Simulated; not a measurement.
# Ce2As2Cd2O2, r2SCAN: a self-consistent calculation at fixed positions

Program: an electronic-structure code (development build), plane waves with its own PAW datasets. The cell is strained, with displaced atoms. It was generated, and needn't be a real material.

## Input

Lengths are in Å, energies in eV and positions fractional. Keys for the starting density, mixing and convergence are left out.

```yaml
crystal:
  lattice:
    - [4.215791, 0.002527, 0.003499]
    - [0.002527, 4.192945, -0.013454]
    - [0.007657, -0.029444, 9.137285]
  atoms:
    - { symbol: Ce, position: [0.28327, 0.210705, 0.105647] }
    - { symbol: Ce, position: [0.715579, 0.794915, 0.858447] }
    - { symbol: As, position: [0.325247, 0.261689, 0.692543] }
    - { symbol: As, position: [0.704662, 0.780523, 0.293404] }
    - { symbol: Cd, position: [0.769386, 0.219242, 0.4977] }
    - { symbol: Cd, position: [0.258754, 0.790093, 0.485319] }
    - { symbol: O, position: [0.779464, 0.261478, 0.990225] }
    - { symbol: O, position: [0.24475, 0.733445, 0.011983] }
kpoints:
  mp_grid: { grid: [4, 4, 2], shift: [0.5, 0.5, 0.5] }
magnetization:
  spin_polarized: false
scf:
  occupations: { method: fermi_dirac, width: 0.0304 }
  lower_state_search: standard
hamiltonian:
  pseudopotentials: { kind: paw }
  xc: r2scan
basis:
  ecutwfc: 500
```

## Result

- Free energy: -40590.4603 eV per cell, -5073.8075 eV per atom (its zero depends on the PAW datasets)
- Energy extrapolated to zero smearing: -40590.4289 eV per cell
- Valence electrons: 106
- k-points at the start of the run: 16
- Spin: not polarised

Electrons near each atom are the smooth valence density's integral over a sphere (radii in Å: Ce 1.40, As 1.40, Cd 1.40, O 0.95). The spheres may overlap, only waves up to 11 Å⁻¹ are summed, and the values aren't ionic charges.

| Atom | Electrons |
|---|---|
| Ce 1 | 9.39 |
| Ce 2 | 9.28 |
| As 3 | 14.17 |
| As 4 | 14.14 |
| Cd 5 | 18.86 |
| Cd 6 | 18.85 |
| O 7 | 5.71 |
| O 8 | 5.72 |

Long-wave Fourier components of the smooth valence density, as its integral over the cell times exp(-iG·r), in electrons:

| h k l | d, Å | Re | Im |
|---|---|---|---|
| 0 0 1 | 9.137 | -20.1 | -0.81 |
| 0 0 2 | 4.569 | 23.7 | 1.65 |
| 1 0 0 | 4.216 | -9.74 | 0.66 |
| 0 1 0 | 4.193 | 11.3 | -0.49 |
| 1 0 1 | 3.830 | 10.8 | -2.39 |
| 1 0 -1 | 3.825 | -9.01 | 1.58 |
| 0 1 -1 | 3.820 | -20.8 | 3.12 |
| 0 1 1 | 3.801 | 9.56 | -2.66 |
| 1 0 2 | 3.101 | -11.6 | -2.06 |
| 0 1 -2 | 3.099 | 26.0 | -5.87 |
| 1 0 -2 | 3.096 | 27.5 | -5.15 |
| 0 1 2 | 3.079 | -17.7 | -1.01 |
| 0 0 3 | 3.046 | -7.27 | -4.48 |
| 1 1 0 | 2.975 | 7.45 | 0.79 |

This state isn't known to be the ground state.
